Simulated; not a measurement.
# Se8Al4Li4, a composed functional: a self-consistent calculation at fixed positions

Program: an electronic-structure code (development build), plane waves with its own PAW datasets. The cell is a slab in vacuum. It was generated, and needn't be a real material.

## Input

Lengths are in Å, energies in eV and positions fractional. Keys for the starting density, mixing and convergence are left out.

```yaml
crystal:
  lattice:
    - [6.571641, 0.0, 0.0]
    - [-0.276738, -10.32753, 0.0]
    - [0.0, 0.0, 14.993585]
  atoms:
    - { symbol: Se, position: [0.088416, 0.88213, 0.223419] }
    - { symbol: Se, position: [0.97388, 0.552493, 0.317501] }
    - { symbol: Se, position: [0.467687, 0.375206, 0.224998] }
    - { symbol: Se, position: [0.611721, 0.051909, 0.31363] }
    - { symbol: Se, position: [0.4155, 0.062833, 0.072721] }
    - { symbol: Se, position: [0.612739, 0.707098, 0.148967] }
    - { symbol: Se, position: [0.102661, 0.561351, 0.071267] }
    - { symbol: Se, position: [0.924679, 0.206457, 0.145879] }
    - { symbol: Al, position: [0.092501, 0.01609, 0.103903] }
    - { symbol: Al, position: [0.946091, 0.673289, 0.188242] }
    - { symbol: Al, position: [0.442247, 0.517618, 0.107266] }
    - { symbol: Al, position: [0.601669, 0.173022, 0.189751] }
    - { symbol: Li, position: [0.122389, 0.331282, 0.269184] }
    - { symbol: Li, position: [0.917677, 0.360083, 0.018731] }
    - { symbol: Li, position: [0.448895, 0.833218, 0.265495] }
    - { symbol: Li, position: [0.592152, 0.862761, 0.024618] }
kpoints:
  mp_grid: { grid: [3, 2, 1], shift: [0.5, 0.5, 0.0] }
magnetization:
  spin_polarized: false
scf:
  occupations: { method: gaussian, width: 0.0907 }
  lower_state_search: "off"
hamiltonian:
  pseudopotentials: { kind: paw }
  xc: { exchange: r2scan, correlation: pbe }
basis:
  ecutwfc: 500
```

## Result

- Free energy: -46815.1086 eV per cell, -2925.9443 eV per atom (its zero depends on the PAW datasets)
- Energy extrapolated to zero smearing: -46815.1036 eV per cell
- Valence electrons: 152
- k-points at the start of the run: 3
- Spin: not polarised

Electrons near each atom are the smooth valence density's integral over a sphere (radii in Å: Se 1.40, Al 1.40, Li 1.40). The spheres may overlap, only waves up to 11 Å⁻¹ are summed, and the values aren't ionic charges.

| Atom | Electrons |
|---|---|
| Se 1 | 15.21 |
| Se 2 | 15.06 |
| Se 3 | 15.22 |
| Se 4 | 15.11 |
| Se 5 | 15.29 |
| Se 6 | 15.32 |
| Se 7 | 15.24 |
| Se 8 | 15.31 |
| Al 9 | 2.33 |
| Al 10 | 2.41 |
| Al 11 | 2.18 |
| Al 12 | 2.55 |
| Li 13 | 2.64 |
| Li 14 | 2.51 |
| Li 15 | 2.65 |
| Li 16 | 2.52 |

Long-wave Fourier components of the smooth valence density, as its integral over the cell times exp(-iG·r), in electrons:

| h k l | d, Å | Re | Im |
|---|---|---|---|
| 0 0 1 | 14.994 | 50.7 | -114 |
| 0 1 0 | 10.328 | 0.56 | -0.56 |
| 0 1 1 | 8.505 | 0.24 | -1.14 |
| 0 1 -1 | 8.505 | 0.93 | 0.36 |
| 0 0 2 | 7.497 | -41.0 | -47.6 |
| 1 0 0 | 6.569 | 2.00 | 1.14 |
| 0 1 2 | 6.067 | -1.14 | -1.12 |
| 0 1 -2 | 6.067 | -0.71 | 1.20 |
| 1 0 1 | 6.017 | 3.71 | -10.8 |
| 1 0 -1 | 6.017 | -5.98 | -8.13 |
| 1 -1 0 | 5.611 | -26.3 | -4.57 |
| 1 1 0 | 5.477 | -21.1 | 12.5 |
| 1 -1 1 | 5.255 | -9.11 | 17.2 |
| 1 -1 -1 | 5.255 | 3.50 | -6.71 |

This state isn't known to be the ground state.
